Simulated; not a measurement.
# PdPb3N, r2SCAN with spin-orbit coupling: a self-consistent calculation at fixed positions

Program: an electronic-structure code (development build), plane waves with its own PAW datasets. The cell is a known structure type with other elements put in, at an estimated volume. It was generated, and needn't be a real material.

## Input

Lengths are in Å, energies in eV and positions fractional. Keys for the starting density, mixing and convergence are left out.

```yaml
crystal:
  lattice:
    - [4.96023, 0.0, 0.0]
    - [0.0, 4.96023, 0.0]
    - [0.0, 0.0, 4.96023]
  atoms:
    - { symbol: Pd, position: [0.0, 0.0, 0.0], spin: 1, spin_axis: [0.3235, 0.84963, 0.4165] }
    - { symbol: Pb, position: [0.0, 0.5, 0.5] }
    - { symbol: Pb, position: [0.5, 0.0, 0.5] }
    - { symbol: Pb, position: [0.5, 0.5, 0.0] }
    - { symbol: "N", position: [0.5, 0.5, 0.5] }
kpoints:
  mp_grid: { grid: [4, 4, 4], shift: [0.5, 0.5, 0.5] }
magnetization:
  noncollinear: true
  spin_orbit: true
scf:
  occupations: { method: fermi_dirac }
hamiltonian:
  pseudopotentials: { kind: paw_fr }
  xc: r2scan
basis:
  ecutwfc: 500
```

## Result

- Free energy: -43022.0881 eV per cell, -8604.4176 eV per atom (its zero depends on the PAW datasets)
- Energy extrapolated to zero smearing: -43022.0107 eV per cell
- Valence electrons: 65
- k-points at the start of the run: 32
- Spin: spinor wavefunctions
- Total spin moment of the cell: about (0.2, 0.5, 0.2) μB

Electrons near each atom are the smooth valence density's integral over a sphere (radii in Å: Pd 1.40, Pb 1.40, N 1.02). The spheres may overlap, only waves up to 11 Å⁻¹ are summed, and the values aren't ionic charges. The spin moments are the program's own, under a smooth weight round each atom that overlaps its neighbours', so an atom can show some of a neighbour's spin and they needn't add up to the total.

| Atom | Electrons | Spin moment (x, y, z), μB |
|---|---|---|
| Pd 1 | 16.98 | 0.01, 0.01, 0.01 |
| Pb 2 | 11.96 | 0.01, 0.02, 0.01 |
| Pb 3 | 11.96 | 0.01, 0.02, 0.01 |
| Pb 4 | 11.96 | 0.01, 0.02, 0.01 |
| N 5 | 4.67 | 0.15, 0.40, 0.19 |

Long-wave Fourier components of the smooth valence density, as its integral over the cell times exp(-iG·r), in electrons:

| h k l | d, Å | Re | Im |
|---|---|---|---|
| 0 0 1 | 4.960 | 0.08 | 0.00 |
| 0 1 0 | 4.960 | 0.08 | 0.00 |
| 1 0 0 | 4.960 | 0.08 | 0.00 |
| 0 1 1 | 3.507 | 8.24 | 0.00 |
| 0 1 -1 | 3.507 | 8.24 | 0.00 |
| 1 0 1 | 3.507 | 8.24 | 0.00 |
| 1 0 -1 | 3.507 | 8.24 | 0.00 |
| 1 1 0 | 3.507 | 8.24 | 0.00 |
| 1 -1 0 | 3.507 | 8.24 | 0.00 |
| 1 1 1 | 2.864 | 29.3 | 0.00 |
| 1 1 -1 | 2.864 | 29.3 | 0.00 |
| 1 -1 1 | 2.864 | 29.3 | 0.00 |
| 1 -1 -1 | 2.864 | 29.3 | 0.00 |
| 0 0 2 | 2.480 | 30.6 | 0.00 |

This state isn't known to be the ground state.
